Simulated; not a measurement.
# Ru2F6, r2SCAN: a self-consistent calculation at fixed positions

Program: an electronic-structure code (development build), plane waves with its own PAW datasets. The cell is disordered. It was generated, and needn't be a real material.

## Input

Lengths are in Å, energies in eV and positions fractional. Keys for the starting density, mixing and convergence are left out.

```yaml
crystal:
  lattice:
    - [4.290478, -0.027805, -0.663556]
    - [0.207148, 4.627498, 0.641978]
    - [-0.176563, 1.335573, 5.584288]
  atoms:
    - { symbol: Ru, position: [0.032004, 0.914492, 0.645959] }
    - { symbol: Ru, position: [0.899901, 0.221256, 0.039805] }
    - { symbol: F, position: [0.34112, 0.395361, 0.799962] }
    - { symbol: F, position: [0.516535, 0.230133, 0.594194] }
    - { symbol: F, position: [0.597378, 0.767495, 0.909792] }
    - { symbol: F, position: [0.986539, 0.625683, 0.247072] }
    - { symbol: F, position: [0.527378, 0.663312, 0.535389] }
    - { symbol: F, position: [0.466604, 0.083473, 0.306611] }
kpoints:
  mp_grid: { grid: [4, 4, 4], shift: [0.0, 0.0, 0.5] }
magnetization:
  spin_polarized: false
scf:
  occupations: { method: fermi_dirac }
  lower_state_search: "off"
hamiltonian:
  pseudopotentials: { kind: paw }
  xc: r2scan
total_charge: -1
basis:
  ecutwfc: 500
```

## Result

- Free energy: -16613.5420 eV per cell, -2076.6927 eV per atom (its zero depends on the PAW datasets)
- Energy extrapolated to zero smearing: -16613.2983 eV per cell
- Valence electrons: 75
- k-points at the start of the run: 32
- Spin: not polarised

Electrons near each atom are the smooth valence density's integral over a sphere (radii in Å: Ru 1.40, F 0.96). The spheres may overlap, only waves up to 11 Å⁻¹ are summed, and the values aren't ionic charges.

| Atom | Electrons |
|---|---|
| Ru 1 | 14.30 |
| Ru 2 | 14.28 |
| F 3 | 6.63 |
| F 4 | 6.60 |
| F 5 | 6.64 |
| F 6 | 6.61 |
| F 7 | 6.58 |
| F 8 | 6.60 |

Long-wave Fourier components of the smooth valence density, as its integral over the cell times exp(-iG·r), in electrons:

| h k l | d, Å | Re | Im |
|---|---|---|---|
| 0 0 1 | 5.246 | -1.59 | 9.14 |
| 0 1 0 | 4.342 | 6.81 | -2.72 |
| 1 0 0 | 4.253 | 0.91 | 3.95 |
| 0 1 1 | 4.197 | -8.16 | -7.40 |
| 1 0 -1 | 3.684 | 4.60 | 12.2 |
| 1 1 0 | 3.184 | 4.77 | 3.47 |
| 1 -1 -1 | 3.104 | -3.16 | -1.77 |
| 1 0 1 | 3.022 | 13.1 | 2.59 |
| 1 -1 0 | 2.911 | 5.41 | -0.18 |
| 1 1 1 | 2.883 | -5.77 | 2.17 |
| 0 1 -1 | 2.863 | -1.02 | -8.62 |
| 0 1 2 | 2.740 | -2.58 | -10.0 |
| 0 0 2 | 2.623 | 0.69 | -8.16 |
| 1 1 -1 | 2.585 | 1.34 | -19.9 |

This state isn't known to be the ground state.
